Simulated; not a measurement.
# I2Sb2Se4Mn2, PBEsol: a self-consistent calculation at fixed positions

Program: an electronic-structure code (development build), plane waves with its own PAW datasets. The cell is a slab in vacuum. It was generated, and needn't be a real material.

## Input

Lengths are in Å, energies in eV and positions fractional. Keys for the starting density, mixing and convergence are left out.

```yaml
crystal:
  lattice:
    - [9.042071, 0.0, 0.0]
    - [2.892764, 10.542149, 0.0]
    - [0.0, 0.0, 19.43110451]
  atoms:
    - { symbol: I, position: [0.530385, 0.140897, 0.56044717] }
    - { symbol: I, position: [0.959807, 0.994644, 0.55690124] }
    - { symbol: Sb, position: [0.436401, 0.689778, 0.43744297] }
    - { symbol: Sb, position: [0.776007, 0.374802, 0.5313445] }
    - { symbol: Se, position: [0.092602, 0.315476, 0.55647624] }
    - { symbol: Se, position: [0.408534, 0.8133, 0.56255703] }
    - { symbol: Se, position: [0.424923, 0.48631, 0.50547838] }
    - { symbol: Se, position: [0.792962, 0.572641, 0.4647348] }
    - { symbol: Mn, position: [0.108249, 0.529227, 0.48226434] }
    - { symbol: Mn, position: [0.250365, 0.061105, 0.5593141] }
kpoints:
  mp_grid: { grid: [2, 2, 1], shift: [0.5, 0.0, 0.0] }
magnetization:
  spin_polarized: false
scf:
  occupations: { method: gaussian, width: 0.0907 }
  lower_state_search: "off"
hamiltonian:
  pseudopotentials: { kind: paw }
  xc: pbesol
efield:
  axis: 3
  dipole_correction: true
basis:
  ecutwfc: 420
```

## Result

- Free energy: -57104.6003 eV per cell, -5710.4600 eV per atom (its zero depends on the PAW datasets)
- Energy extrapolated to zero smearing: -57104.4731 eV per cell
- Valence electrons: 158
- k-points at the start of the run: 2
- Spin: not polarised

Electrons near each atom are the smooth valence density's integral over a sphere (radii in Å: I 1.40, Sb 1.40, Se 1.40, Mn 1.40). The spheres may overlap, only waves up to 11 Å⁻¹ are summed, and the values aren't ionic charges.

| Atom | Electrons |
|---|---|
| I 1 | 14.99 |
| I 2 | 14.99 |
| Sb 3 | 12.88 |
| Sb 4 | 12.85 |
| Se 5 | 14.76 |
| Se 6 | 14.73 |
| Se 7 | 14.82 |
| Se 8 | 14.86 |
| Mn 9 | 13.74 |
| Mn 10 | 13.79 |

Long-wave Fourier components of the smooth valence density, as its integral over the cell times exp(-iG·r), in electrons:

| h k l | d, Å | Re | Im |
|---|---|---|---|
| 0 0 1 | 19.431 | -149 | 21.8 |
| 0 1 0 | 10.542 | -18.8 | -6.15 |
| 0 0 2 | 9.716 | 123 | -39.0 |
| 0 1 1 | 9.266 | 34.7 | 24.4 |
| 0 1 -1 | 9.266 | 5.99 | -12.4 |
| 1 0 0 | 8.720 | -9.28 | -16.7 |
| 1 0 1 | 7.955 | 14.5 | 16.9 |
| 1 0 -1 | 7.955 | 1.60 | 13.3 |
| 1 1 0 | 7.810 | 3.46 | -30.9 |
| 1 1 1 | 7.247 | 0.12 | 27.0 |
| 1 1 -1 | 7.247 | -6.64 | 29.4 |
| 0 1 2 | 7.144 | -50.5 | -38.7 |
| 0 1 -2 | 7.144 | 1.67 | 27.6 |
| 1 0 2 | 6.489 | -16.6 | -13.8 |

This state isn't known to be the ground state.
